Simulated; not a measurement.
# Ga2Tm, PBE: a self-consistent calculation at fixed positions

Program: an electronic-structure code (development build), plane waves with its own PAW datasets. The cell is a known structure type with other elements put in, at an estimated volume. It was generated, and needn't be a real material.

## Input

Lengths are in Å, energies in eV and positions fractional. Keys for the starting density, mixing and convergence are left out.

```yaml
crystal:
  lattice:
    - [4.206752, 0.0, 0.0]
    - [-2.103376, 3.643158, 0.0]
    - [0.0, 0.0, 4.041703]
  atoms:
    - { symbol: Ga, position: [0.3333, 0.6667, 0.5] }
    - { symbol: Ga, position: [0.6666, 0.3333, 0.5] }
    - { symbol: Tm, position: [0.0, 0.0, 0.0] }
kpoints:
  mp_grid: { grid: [5, 5, 5], shift: [0.0, 0.0, 0.0] }
magnetization:
  spin_polarized: false
scf:
  occupations: { method: fermi_dirac, width: 0.0121 }
  lower_state_search: "off"
hamiltonian:
  pseudopotentials: { kind: paw }
  xc: pbe
basis:
  ecutwfc: 420
```

## Result

- Free energy: -20478.7901 eV per cell, -6826.2634 eV per atom (its zero depends on the PAW datasets)
- Energy extrapolated to zero smearing: -20478.7868 eV per cell
- Valence electrons: 49
- k-points at the start of the run: 27
- Spin: not polarised

Electrons near each atom are the smooth valence density's integral over a sphere (radii in Å: Ga 1.40, Tm 1.40). The spheres may overlap, only waves up to 11 Å⁻¹ are summed, and the values aren't ionic charges.

| Atom | Electrons |
|---|---|
| Ga 1 | 12.31 |
| Ga 2 | 12.31 |
| Tm 3 | 20.91 |

Long-wave Fourier components of the smooth valence density, as the integral over the cell of the density times exp(-iG·r), in electrons:

| h k l | d, Å | Re | Im |
|---|---|---|---|
| 0 0 1 | 4.042 | -2.68 | 0.00 |
| 0 1 0 | 3.643 | 7.36 | 0.00 |
| 1 0 0 | 3.643 | 7.36 | 0.00 |
| 1 -1 0 | 3.643 | 7.36 | 0.00 |
| 0 1 1 | 2.706 | 23.3 | 0.00 |
| 0 1 -1 | 2.706 | 23.3 | 0.00 |
| 1 0 1 | 2.706 | 23.3 | 0.00 |
| 1 0 -1 | 2.706 | 23.3 | 0.00 |
| 1 -1 1 | 2.706 | 23.3 | 0.00 |
| 1 -1 -1 | 2.706 | 23.3 | 0.00 |
| 1 1 0 | 2.103 | 26.5 | 0.00 |
| 1 -2 0 | 2.103 | 26.5 | 0.00 |
| 2 -1 0 | 2.103 | 26.5 | 0.01 |
| 0 0 2 | 2.021 | 25.8 | 0.00 |

This state isn't known to be the ground state. Spin polarisation was switched off, and a magnetic state may lie much lower.
